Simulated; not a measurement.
# I2Li2O4H8, a composed functional: a self-consistent calculation at fixed positions

Program: an electronic-structure code (development build), plane waves with its own PAW datasets. The cell is strained, with displaced atoms. It was generated, and needn't be a real material.

## Input

Lengths are in Å, energies in eV and positions fractional. Keys for the starting density, mixing and convergence are left out.

```yaml
crystal:
  lattice:
    - [5.63365, -0.029398, -0.003229]
    - [2.725214, 6.466548, -0.043833]
    - [1.140712, 3.131235, 6.261813]
  atoms:
    - { symbol: I, position: [0.238326, 0.127435, 0.22625] }
    - { symbol: I, position: [0.727552, 0.866947, 0.788885] }
    - { symbol: Li, position: [0.292406, 0.411503, 0.48765] }
    - { symbol: Li, position: [0.729094, 0.587462, 0.528782] }
    - { symbol: O, position: [0.997666, 0.711932, 0.30313] }
    - { symbol: O, position: [0.037176, 0.283342, 0.690047] }
    - { symbol: O, position: [0.598701, 0.469406, 0.30255] }
    - { symbol: O, position: [0.400148, 0.510588, 0.697094] }
    - { symbol: H, position: [0.978484, 0.724741, 0.155934] }
    - { symbol: H, position: [0.01518, 0.31113, 0.829667] }
    - { symbol: H, position: [0.050527, 0.805882, 0.300859] }
    - { symbol: H, position: [0.917431, 0.18617, 0.71613] }
    - { symbol: H, position: [0.564181, 0.628201, 0.180679] }
    - { symbol: H, position: [0.427346, 0.36013, 0.828239] }
    - { symbol: H, position: [0.714013, 0.357234, 0.279565] }
    - { symbol: H, position: [0.27001, 0.635527, 0.724928] }
kpoints:
  mp_grid: { grid: [4, 3, 3], shift: [0.0, 0.0, 0.0] }
magnetization:
  spin_polarized: false
scf:
  occupations: { method: gaussian, width: 0.0463 }
  lower_state_search: "off"
hamiltonian:
  pseudopotentials: { kind: paw }
  xc:
    exchange: { pbe: { weight: 1.0, kappa: 1.071, mu: 0.1642 } }
    correlation: pbe
basis:
  ecutwfc: 420
```

## Result

- Free energy: -17721.5482 eV per cell, -1107.5968 eV per atom (its zero depends on the PAW datasets)
- Energy extrapolated to zero smearing: -17721.5482 eV per cell
- Valence electrons: 72
- k-points at the start of the run: 19
- Spin: not polarised

Electrons near each atom are the smooth valence density's integral over a sphere (radii in Å: I 1.40, Li 1.40, O 0.95, H 0.66). The spheres may overlap, only waves up to 11 Å⁻¹ are summed, and the values aren't ionic charges.

| Atom | Electrons |
|---|---|
| I 1 | 15.12 |
| I 2 | 15.11 |
| Li 3 | 3.03 |
| Li 4 | 2.76 |
| O 5 | 6.12 |
| O 6 | 5.84 |
| O 7 | 6.06 |
| O 8 | 5.96 |
| H 9 | 0.89 |
| H 10 | 0.81 |
| H 11 | 1.55 |
| H 12 | 0.81 |
| H 13 | 0.93 |
| H 14 | 0.94 |
| H 15 | 1.32 |
| H 16 | 0.99 |

Long-wave Fourier components of the smooth valence density, as its integral over the cell times exp(-iG·r), in electrons:

| h k l | d, Å | Re | Im |
|---|---|---|---|
| 0 0 1 | 6.283 | -5.91 | -0.14 |
| 0 1 0 | 5.813 | 0.40 | -0.43 |
| 0 1 1 | 5.706 | 2.01 | 0.79 |
| 1 0 0 | 5.201 | 1.28 | -1.21 |
| 1 1 0 | 4.817 | -14.2 | -1.19 |
| 1 1 1 | 4.677 | -16.8 | -3.34 |
| 1 0 -1 | 4.055 | 16.3 | 4.25 |
| 1 0 1 | 3.960 | -17.0 | -1.21 |
| 0 1 -1 | 3.555 | 17.2 | 1.81 |
| 0 1 2 | 3.481 | -17.4 | 2.12 |
| 1 2 1 | 3.394 | -0.43 | 1.51 |
| 1 -1 -1 | 3.340 | 31.3 | 1.24 |
| 1 -1 0 | 3.333 | 24.4 | 0.78 |
| 1 1 -1 | 3.312 | 5.29 | 2.90 |

This state isn't known to be the ground state.
